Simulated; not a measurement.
# Cu2Zr2O4, r2SCAN with spin-orbit coupling: a self-consistent calculation at fixed positions

Program: an electronic-structure code (development build), plane waves with its own PAW datasets. The cell is a known structure type with other elements put in, then strained and with its atoms displaced. It was generated, and needn't be a real material.

## Input

Lengths are in Å, energies in eV and positions fractional. Keys for the starting density, mixing and convergence are left out.

```yaml
crystal:
  lattice:
    - [3.083162, 0.042744, 0.046547]
    - [1.578551, 2.709536, 0.044537]
    - [0.165104, 0.087091, 11.007017]
  atoms:
    - { symbol: Cu, position: [0.682005, 0.644835, 0.251285], spin: 1, spin_axis: [0.015, 0.00791, 0.99986] }
    - { symbol: Cu, position: [0.288766, 0.359568, 0.754643], spin: 1, spin_axis: [0.015, 0.00791, 0.99986] }
    - { symbol: Zr, position: [0.99593, 0.980351, 0.003646] }
    - { symbol: Zr, position: [0.998365, 0.007406, 0.497108] }
    - { symbol: O, position: [0.688119, 0.682789, 0.082927] }
    - { symbol: O, position: [0.361253, 0.310451, 0.592422] }
    - { symbol: O, position: [0.640291, 0.673745, 0.415067] }
    - { symbol: O, position: [0.334639, 0.296393, 0.910778] }
kpoints:
  mp_grid: { grid: [7, 7, 2], shift: [0.0, 0.5, 0.0] }
magnetization:
  noncollinear: true
  spin_orbit: true
scf:
  occupations: { method: gaussian, width: 0.1165 }
hamiltonian:
  pseudopotentials: { kind: paw_fr }
  xc: r2scan
basis:
  ecutwfc: 500
```

## Result

- Free energy: -23916.7506 eV per cell, -2989.5938 eV per atom (its zero depends on the PAW datasets)
- Energy extrapolated to zero smearing: -23916.7395 eV per cell
- Valence electrons: 86
- k-points at the start of the run: 98
- Spin: spinor wavefunctions, with every site's spin moment under 0.01 μB

Electrons near each atom are the smooth valence density's integral over a sphere (radii in Å: Cu 1.40, Zr 1.40, O 0.95). The spheres may overlap, only waves up to 11 Å⁻¹ are summed, and the values aren't ionic charges.

| Atom | Electrons |
|---|---|
| Cu 1 | 19.13 |
| Cu 2 | 19.47 |
| Zr 3 | 11.23 |
| Zr 4 | 11.09 |
| O 5 | 6.03 |
| O 6 | 5.95 |
| O 7 | 6.01 |
| O 8 | 6.00 |

Long-wave Fourier components of the smooth valence density, as its integral over the cell times exp(-iG·r), in electrons:

| h k l | d, Å | Re | Im |
|---|---|---|---|
| 0 0 1 | 11.002 | 0.49 | -0.06 |
| 0 0 2 | 5.501 | -6.03 | 1.18 |
| 0 0 3 | 3.667 | -0.51 | -0.83 |
| 0 0 4 | 2.751 | 29.1 | -2.09 |
| 1 1 0 | 2.705 | -13.6 | -0.69 |
| 0 1 0 | 2.687 | -13.2 | 0.26 |
| 1 1 1 | 2.648 | -32.2 | -0.80 |
| 1 0 0 | 2.642 | -7.69 | -0.35 |
| 0 1 1 | 2.620 | 29.3 | 0.24 |
| 1 1 -1 | 2.607 | 27.7 | 3.89 |
| 0 1 -1 | 2.601 | -28.7 | 0.62 |
| 1 0 1 | 2.580 | 33.6 | 1.43 |
| 1 0 -1 | 2.559 | -30.9 | -1.85 |
| 1 1 2 | 2.461 | 19.9 | 0.75 |

This state isn't known to be the ground state.
